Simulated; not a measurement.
# Rh3SmB, PBE: a self-consistent calculation at fixed positions

Program: an electronic-structure code (development build), plane waves with its own PAW datasets. The cell is strained, with displaced atoms. It was generated, and needn't be a real material.

## Input

Lengths are in Å, energies in eV and positions fractional. Keys for the starting density, mixing and convergence are left out.

```yaml
crystal:
  lattice:
    - [4.200589, -0.01501, -0.009965]
    - [-0.01501, 4.096156, 0.007813]
    - [-0.009965, 0.007813, 4.078905]
  atoms:
    - { symbol: Rh, position: [0.038117, 0.462322, 0.479252] }
    - { symbol: Rh, position: [0.448227, 0.987178, 0.498825] }
    - { symbol: Rh, position: [0.472033, 0.483802, 0.035758] }
    - { symbol: Sm, position: [0.988035, 0.996813, 0.006428] }
    - { symbol: B, position: [0.475497, 0.510761, 0.502476] }
kpoints:
  mp_grid: { grid: [4, 5, 5], shift: [0.0, 0.0, 0.0] }
magnetization:
  spin_polarized: false
scf:
  occupations: { method: fermi_dirac }
  lower_state_search: "off"
hamiltonian:
  pseudopotentials: { kind: paw }
  xc: pbe
basis:
  ecutwfc: 420
```

## Result

- Free energy: -27606.6005 eV per cell, -5521.3201 eV per atom (its zero depends on the PAW datasets)
- Energy extrapolated to zero smearing: -27606.1865 eV per cell
- Valence electrons: 70
- k-points at the start of the run: 51
- Spin: not polarised

Electrons near each atom are the smooth valence density's integral over a sphere (radii in Å: Rh 1.40, Sm 1.40, B 1.15). The spheres may overlap, only waves up to 11 Å⁻¹ are summed, and the values aren't ionic charges.

| Atom | Electrons |
|---|---|
| Rh 1 | 16.76 |
| Rh 2 | 16.70 |
| Rh 3 | 16.71 |
| Sm 4 | 13.95 |
| B 5 | 3.91 |

Long-wave Fourier components of the smooth valence density, as its integral over the cell times exp(-iG·r), in electrons:

| h k l | d, Å | Re | Im |
|---|---|---|---|
| 1 0 0 | 4.200 | -3.46 | -9.24 |
| 0 1 0 | 4.096 | -3.55 | -3.00 |
| 0 0 1 | 4.079 | -4.17 | -5.18 |
| 1 -1 0 | 2.943 | 0.67 | 3.89 |
| 1 0 -1 | 2.933 | 0.20 | 4.21 |
| 1 1 0 | 2.922 | -0.35 | -0.34 |
| 1 0 1 | 2.919 | -1.27 | 5.60 |
| 0 1 1 | 2.896 | -1.36 | 3.81 |
| 0 1 -1 | 2.885 | -0.28 | -2.61 |
| 1 -1 -1 | 2.394 | 29.1 | 0.03 |
| 1 -1 1 | 2.380 | 30.2 | -2.22 |
| 1 1 -1 | 2.376 | 29.1 | 7.01 |
| 1 1 1 | 2.375 | 30.2 | 5.13 |
| 2 0 0 | 2.100 | 24.7 | 4.46 |

This state isn't known to be the ground state.
